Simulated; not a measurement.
# MgC2O2, r2SCAN: a self-consistent calculation at fixed positions

Program: an electronic-structure code (development build), plane waves with its own PAW datasets. The system is an isolated atom, molecule or cluster in a periodic box.

## Input

Lengths are in Å, energies in eV and positions fractional. Keys for the starting density, mixing and convergence are left out.

```yaml
crystal:
  lattice:
    - [15.28215, 0.0, 0.0]
    - [0.0, 10.520136, 0.0]
    - [0.0, 0.0, 10.428048]
  atoms:
    - { symbol: Mg, position: [0.50241434, 0.497337067, 0.501957255] }
    - { symbol: C, position: [0.376677876, 0.46675014, 0.523242481] }
    - { symbol: O, position: [0.305537755, 0.44384158, 0.552238927] }
    - { symbol: C, position: [0.622042767, 0.536287965, 0.46080703] }
    - { symbol: O, position: [0.694462245, 0.55615842, 0.447761073] }
kpoints:
  mp_grid: { grid: [1, 1, 1], shift: [0.0, 0.0, 0.0] }
magnetization:
  spin_polarized: false
scf:
  occupations: { method: fermi_dirac }
  lower_state_search: "off"
hamiltonian:
  pseudopotentials: { kind: paw }
  xc: r2scan
basis:
  ecutwfc: 500
```

## Result

- Free energy: -3560.2510 eV per cell, -712.0502 eV per atom (its zero depends on the PAW datasets)
- Energy extrapolated to zero smearing: -3560.1133 eV per cell
- Valence electrons: 30
- k-points at the start of the run: 1
- Spin: not polarised

Electrons near each atom are the smooth valence density's integral over a sphere (radii in Å: Mg 1.40, C 1.06, O 0.95). The spheres may overlap, only waves up to 11 Å⁻¹ are summed, and the values aren't ionic charges.

| Atom | Electrons |
|---|---|
| Mg 1 | 9.34 |
| C 2 | 4.81 |
| O 3 | 5.98 |
| C 4 | 4.93 |
| O 5 | 6.02 |

Long-wave Fourier components of the smooth valence density, as its integral over the cell times exp(-iG·r), in electrons:

| h k l | d, Å | Re | Im |
|---|---|---|---|
| 1 0 0 | 15.282 | -19.3 | 0.12 |
| 0 1 0 | 10.520 | -27.9 | -0.10 |
| 0 0 1 | 10.428 | -28.0 | -0.21 |
| 1 1 0 | 8.665 | 13.2 | 0.01 |
| 1 -1 0 | 8.665 | 23.1 | -0.22 |
| 1 0 1 | 8.614 | 22.7 | 0.05 |
| 1 0 -1 | 8.614 | 13.6 | -0.18 |
| 2 0 0 | 7.641 | 0.45 | -0.28 |
| 0 1 1 | 7.406 | 27.8 | 0.31 |
| 0 1 -1 | 7.406 | 24.6 | -0.08 |
| 1 1 1 | 6.665 | -17.5 | -0.11 |
| 1 1 -1 | 6.665 | -7.83 | -0.02 |
| 1 -1 1 | 6.665 | -25.2 | 0.01 |
| 1 -1 -1 | 6.665 | -18.2 | 0.34 |

This state isn't known to be the ground state.
